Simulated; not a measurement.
# Ba4Co2O12W2, a composed functional: a self-consistent calculation at fixed positions

Program: an electronic-structure code (development build), plane waves with its own PAW datasets. The cell is a slab in vacuum. It was generated, and needn't be a real material.

## Input

Lengths are in Å, energies in eV and positions fractional. Keys for the starting density, mixing and convergence are left out.

```yaml
crystal:
  lattice:
    - [5.759256, 0.0, 0.0]
    - [2.826354, 4.937372, 0.0]
    - [0.0, 0.0, 25.20160262]
  atoms:
    - { symbol: Ba, position: [0.352964, 0.369394, 0.38362525] }
    - { symbol: Ba, position: [0.79401, 0.647088, 0.57301984] }
    - { symbol: Ba, position: [0.067966, 0.038197, 0.47960747] }
    - { symbol: Ba, position: [0.476224, 0.328962, 0.6549364] }
    - { symbol: Co, position: [0.061283, 0.029366, 0.33728014] }
    - { symbol: Co, position: [0.42788, 0.368131, 0.5224966] }
    - { symbol: O, position: [0.41568, 0.858623, 0.38188687] }
    - { symbol: O, position: [0.80802, 0.170733, 0.56505392] }
    - { symbol: O, position: [0.576144, 0.549267, 0.47805078] }
    - { symbol: O, position: [0.99706, 0.837981, 0.66271986] }
    - { symbol: O, position: [0.100173, 0.526406, 0.47579812] }
    - { symbol: O, position: [0.453404, 0.858188, 0.66093375] }
    - { symbol: O, position: [0.908421, 0.860679, 0.38649151] }
    - { symbol: O, position: [0.282394, 0.163352, 0.56977404] }
    - { symbol: O, position: [0.904141, 0.374711, 0.39598025] }
    - { symbol: O, position: [0.309985, 0.677009, 0.57141311] }
    - { symbol: O, position: [0.575761, 0.997902, 0.47208038] }
    - { symbol: O, position: [0.941838, 0.328486, 0.6572314] }
    - { symbol: W, position: [0.734905, 0.711831, 0.43063015] }
    - { symbol: W, position: [0.133999, 0.968558, 0.61209269] }
kpoints:
  mp_grid: { grid: [4, 4, 1], shift: [0.0, 0.5, 0.0] }
magnetization:
  spin_polarized: false
scf:
  occupations: { method: fermi_dirac, width: 0.0401 }
  lower_state_search: "off"
hamiltonian:
  pseudopotentials: { kind: paw }
  xc: { exchange: { rpbe: 0.74, pbe: 0.26 }, correlation: pbesol }
efield:
  axis: 3
  dipole_correction: true
basis:
  ecutwfc: 420
```

## Result

- Free energy: -61804.4422 eV per cell, -3090.2221 eV per atom (its zero depends on the PAW datasets)
- Energy extrapolated to zero smearing: -61804.3845 eV per cell
- Valence electrons: 174
- k-points at the start of the run: 8
- Spin: not polarised

Electrons near each atom are the smooth valence density's integral over a sphere (radii in Å: Ba 1.40, Co 1.39, O 0.95, W 1.40). The spheres may overlap, only waves up to 11 Å⁻¹ are summed, and the values aren't ionic charges.

| Atom | Electrons |
|---|---|
| Ba 1 | 7.40 |
| Ba 2 | 7.44 |
| Ba 3 | 7.47 |
| Ba 4 | 7.39 |
| Co 5 | 16.20 |
| Co 6 | 16.73 |
| O 7 | 5.65 |
| O 8 | 5.71 |
| O 9 | 5.71 |
| O 10 | 5.67 |
| O 11 | 5.67 |
| O 12 | 5.57 |
| O 13 | 5.71 |
| O 14 | 5.70 |
| O 15 | 5.74 |
| O 16 | 5.86 |
| O 17 | 5.83 |
| O 18 | 5.56 |
| W 19 | 13.48 |
| W 20 | 13.45 |

Long-wave Fourier components of the smooth valence density, as its integral over the cell times exp(-iG·r), in electrons:

| h k l | d, Å | Re | Im |
|---|---|---|---|
| 0 0 1 | 25.202 | -137 | 4.12 |
| 0 0 2 | 12.601 | 55.1 | -3.89 |
| 0 0 3 | 8.400 | 14.4 | 0.16 |
| 0 0 4 | 6.300 | -32.9 | 1.88 |
| 0 0 5 | 5.040 | 9.76 | 1.11 |
| 1 0 0 | 4.998 | 7.44 | -11.7 |
| 1 1 0 | 4.952 | 15.0 | -7.30 |
| 0 1 0 | 4.937 | 12.2 | -1.25 |
| 1 0 1 | 4.903 | 4.55 | -1.80 |
| 1 0 -1 | 4.903 | -3.88 | 16.3 |
| 1 1 1 | 4.859 | -11.8 | 4.24 |
| 1 1 -1 | 4.859 | -3.46 | -0.87 |
| 0 1 1 | 4.845 | 0.38 | -4.22 |
| 0 1 -1 | 4.845 | -5.85 | 7.02 |

This state isn't known to be the ground state.
